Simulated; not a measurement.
# Hg15La16, PBE: a self-consistent calculation at fixed positions

Program: an electronic-structure code (development build), plane waves with its own PAW datasets. The cell is a crystal's, with a point defect. It was generated, and needn't be a real material.

## Input

Lengths are in Å, energies in eV and positions fractional. Keys for the starting density, mixing and convergence are left out.

```yaml
crystal:
  lattice:
    - [0.020375, -0.044283, -7.518124]
    - [0.003337, 7.458896, 0.044283]
    - [15.193981, 0.006675, -0.040751]
  atoms:
    - { symbol: Hg, position: [0.998449, 0.507482, 0.00095] }
    - { symbol: Hg, position: [0.981369, 0.012103, 0.250175] }
    - { symbol: Hg, position: [0.988532, 0.5049, 0.248377] }
    - { symbol: Hg, position: [0.999154, 0.995097, 0.502295] }
    - { symbol: Hg, position: [0.491218, 0.004676, 0.498766] }
    - { symbol: Hg, position: [0.999135, 0.495395, 0.492013] }
    - { symbol: Hg, position: [0.491251, 0.504641, 0.501107] }
    - { symbol: Hg, position: [0.008587, 0.007439, 0.749158] }
    - { symbol: Hg, position: [0.495845, 0.001254, 0.746916] }
    - { symbol: Hg, position: [0.001886, 0.500314, 0.742801] }
    - { symbol: Hg, position: [0.498091, 0.519398, 0.74373] }
    - { symbol: Hg, position: [0.50794, 0.998573, 0.996975] }
    - { symbol: Hg, position: [0.512434, 0.500203, 0.001322] }
    - { symbol: Hg, position: [0.495706, 0.982312, 0.252899] }
    - { symbol: Hg, position: [0.508868, 0.476899, 0.255925] }
    - { symbol: La, position: [0.763378, 0.24651, 0.378066] }
    - { symbol: La, position: [0.750393, 0.751778, 0.378271] }
    - { symbol: La, position: [0.746462, 0.26266, 0.629772] }
    - { symbol: La, position: [0.741468, 0.751213, 0.624725] }
    - { symbol: La, position: [0.757587, 0.251458, 0.877481] }
    - { symbol: La, position: [0.255573, 0.237806, 0.881197] }
    - { symbol: La, position: [0.744762, 0.749601, 0.875959] }
    - { symbol: La, position: [0.2407, 0.750236, 0.874003] }
    - { symbol: La, position: [0.75207, 0.253782, 0.12488] }
    - { symbol: La, position: [0.245274, 0.229401, 0.119746] }
    - { symbol: La, position: [0.754784, 0.760206, 0.127015] }
    - { symbol: La, position: [0.244542, 0.737616, 0.12198] }
    - { symbol: La, position: [0.249447, 0.243593, 0.369307] }
    - { symbol: La, position: [0.237989, 0.729595, 0.373815] }
    - { symbol: La, position: [0.24225, 0.252567, 0.627586] }
    - { symbol: La, position: [0.259355, 0.756538, 0.625807] }
kpoints:
  mp_grid: { grid: [3, 3, 2], shift: [0.5, 0.5, 0.0] }
magnetization:
  spin_polarized: false
scf:
  occupations: { method: fermi_dirac, width: 0.0116 }
  lower_state_search: "off"
hamiltonian:
  pseudopotentials: { kind: paw }
  xc: pbe
basis:
  ecutwfc: 420
```

## Result

- Free energy: -307215.2097 eV per cell, -9910.1681 eV per atom (its zero depends on the PAW datasets)
- Energy extrapolated to zero smearing: -307215.1964 eV per cell
- Valence electrons: 476
- k-points at the start of the run: 10
- Spin: not polarised

Electrons near each atom are the smooth valence density's integral over a sphere (radii in Å: Hg 1.40, La 1.40). The spheres may overlap, only waves up to 11 Å⁻¹ are summed, and the values aren't ionic charges.

| Atom | Electrons |
|---|---|
| Hg 1 | 18.74 |
| Hg 2 | 18.75 |
| Hg 3 | 18.74 |
| Hg 4 | 18.72 |
| Hg 5 | 18.71 |
| Hg 6 | 18.74 |
| Hg 7 | 18.72 |
| Hg 8 | 18.73 |
| Hg 9 | 18.73 |
| Hg 10 | 18.73 |
| Hg 11 | 18.74 |
| Hg 12 | 18.75 |
| Hg 13 | 18.72 |
| Hg 14 | 18.71 |
| Hg 15 | 18.70 |
| La 16 | 8.29 |
| La 17 | 8.28 |
| La 18 | 8.27 |
| La 19 | 8.28 |
| La 20 | 8.25 |
| La 21 | 8.25 |
| La 22 | 8.26 |
| La 23 | 8.25 |
| La 24 | 8.27 |
| La 25 | 8.24 |
| La 26 | 8.26 |
| La 27 | 8.25 |
| La 28 | 8.27 |
| La 29 | 8.27 |
| La 30 | 8.28 |
| La 31 | 8.29 |

Long-wave Fourier components of the smooth valence density, as its integral over the cell times exp(-iG·r), in electrons:

| h k l | d, Å | Re | Im |
|---|---|---|---|
| 0 0 1 | 15.194 | -21.5 | -0.41 |
| 0 0 2 | 7.597 | -17.6 | -0.82 |
| 1 0 0 | 7.518 | -16.4 | 2.82 |
| 0 1 0 | 7.458 | -17.7 | 0.92 |
| 1 0 1 | 6.753 | -10.7 | 0.59 |
| 1 0 -1 | 6.724 | -21.8 | 6.18 |
| 0 1 1 | 6.698 | -18.1 | 1.59 |
| 0 1 -1 | 6.693 | -12.3 | -1.36 |
| 1 0 2 | 5.358 | -17.0 | -1.16 |
| 1 0 -2 | 5.329 | -16.7 | -1.37 |
| 1 -1 0 | 5.326 | -17.7 | 0.27 |
| 0 1 2 | 5.325 | -16.7 | 2.01 |
| 0 1 -2 | 5.320 | -17.5 | 0.09 |
| 1 1 0 | 5.264 | -17.2 | -5.92 |

This state isn't known to be the ground state.
